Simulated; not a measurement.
# Pt3Ce3Yb3, PBEsol +U: a self-consistent calculation at fixed positions

Program: an electronic-structure code (development build), plane waves with its own PAW datasets. The cell is a known structure type with other elements put in, at an estimated volume. It was generated, and needn't be a real material.

## Input

Lengths are in Å, energies in eV and positions fractional. Keys for the starting density, mixing and convergence are left out.

```yaml
crystal:
  lattice:
    - [7.790013, 0.0, 0.0]
    - [-3.895007, 6.746354, 0.0]
    - [0.0, 0.0, 4.26964]
  symmetry: { detect: false, time_reversal: true }
  atoms:
    - { symbol: Pt, position: [0.0, 0.0, 0.0] }
    - { symbol: Ce, position: [0.41444, 0.0, 0.0] }
    - { symbol: Ce, position: [0.58556, 0.58556, 0.0] }
    - { symbol: Ce, position: [0.0, 0.41444, 0.0] }
    - { symbol: Yb, position: [0.7612, 0.0, 0.5] }
    - { symbol: Yb, position: [0.2388, 0.2388, 0.5] }
    - { symbol: Yb, position: [0.0, 0.7612, 0.5] }
    - { symbol: Pt, position: [0.6667, 0.3333, 0.5] }
    - { symbol: Pt, position: [0.3333, 0.6667, 0.5] }
kpoints:
  mp_grid: { grid: [3, 3, 4], shift: [0.0, 0.0, 0.0] }
magnetization:
  spin_polarized: false
scf:
  occupations: { method: gaussian, width: 0.0928 }
hamiltonian:
  pseudopotentials: { kind: paw }
  xc: pbesol
  hubbard:
    projectors: all-electron-ortho-atomic
    sites:
      - { species: Ce, l: f, u_eff: 5.86 }
      - { species: Yb, l: f, u_eff: 7.17 }
basis:
  ecutwfc: 420
```

## Result

- Free energy: -97632.6635 eV per cell, -10848.0737 eV per atom (its zero depends on the PAW datasets)
- Energy extrapolated to zero smearing: -97632.6064 eV per cell
- Valence electrons: 162
- k-points at the start of the run: 19
- Spin: not polarised

Electrons near each atom are the smooth valence density's integral over a sphere (radii in Å: Pt 1.40, Ce 1.40, Yb 1.40). The spheres may overlap, only waves up to 11 Å⁻¹ are summed, and the values aren't ionic charges.

| Atom | Electrons |
|---|---|
| Pt 1 | 17.12 |
| Ce 2 | 9.28 |
| Ce 3 | 9.28 |
| Ce 4 | 9.28 |
| Yb 5 | 22.33 |
| Yb 6 | 22.33 |
| Yb 7 | 22.33 |
| Pt 8 | 16.96 |
| Pt 9 | 16.95 |

Eigenvalues of the Hubbard occupation matrices (for one spin):

- Ce 2 4f: 0.00 0.00 0.01 0.01 0.01 0.01 0.45
- Ce 3 4f: 0.00 0.00 0.01 0.01 0.01 0.01 0.45
- Ce 4 4f: 0.00 0.00 0.01 0.01 0.01 0.01 0.45
- Yb 5 4f: 0.99 0.99 0.99 0.99 0.99 1.00 1.00
- Yb 6 4f: 0.99 0.99 0.99 0.99 0.99 1.00 1.00
- Yb 7 4f: 0.99 0.99 0.99 0.99 0.99 1.00 1.00

Long-wave Fourier components of the smooth valence density, as its integral over the cell times exp(-iG·r), in electrons:

| h k l | d, Å | Re | Im |
|---|---|---|---|
| 0 1 0 | 6.746 | 18.1 | 0.00 |
| 1 -1 0 | 6.746 | 18.0 | 0.00 |
| 1 0 0 | 6.746 | 18.1 | 0.00 |
| 0 0 1 | 4.270 | -51.0 | -0.01 |
| 1 -2 0 | 3.895 | 15.8 | 22.5 |
| 1 1 0 | 3.895 | 15.8 | 22.5 |
| 2 -1 0 | 3.895 | 15.8 | -22.5 |
| 0 1 1 | 3.608 | 0.30 | 0.00 |
| 0 1 -1 | 3.608 | 0.30 | 0.00 |
| 1 -1 1 | 3.608 | 0.31 | 0.00 |
| 1 -1 -1 | 3.608 | 0.31 | 0.00 |
| 1 0 1 | 3.608 | 0.30 | 0.00 |
| 1 0 -1 | 3.608 | 0.30 | 0.00 |
| 0 2 0 | 3.373 | -6.71 | 0.00 |

This state isn't known to be the ground state.
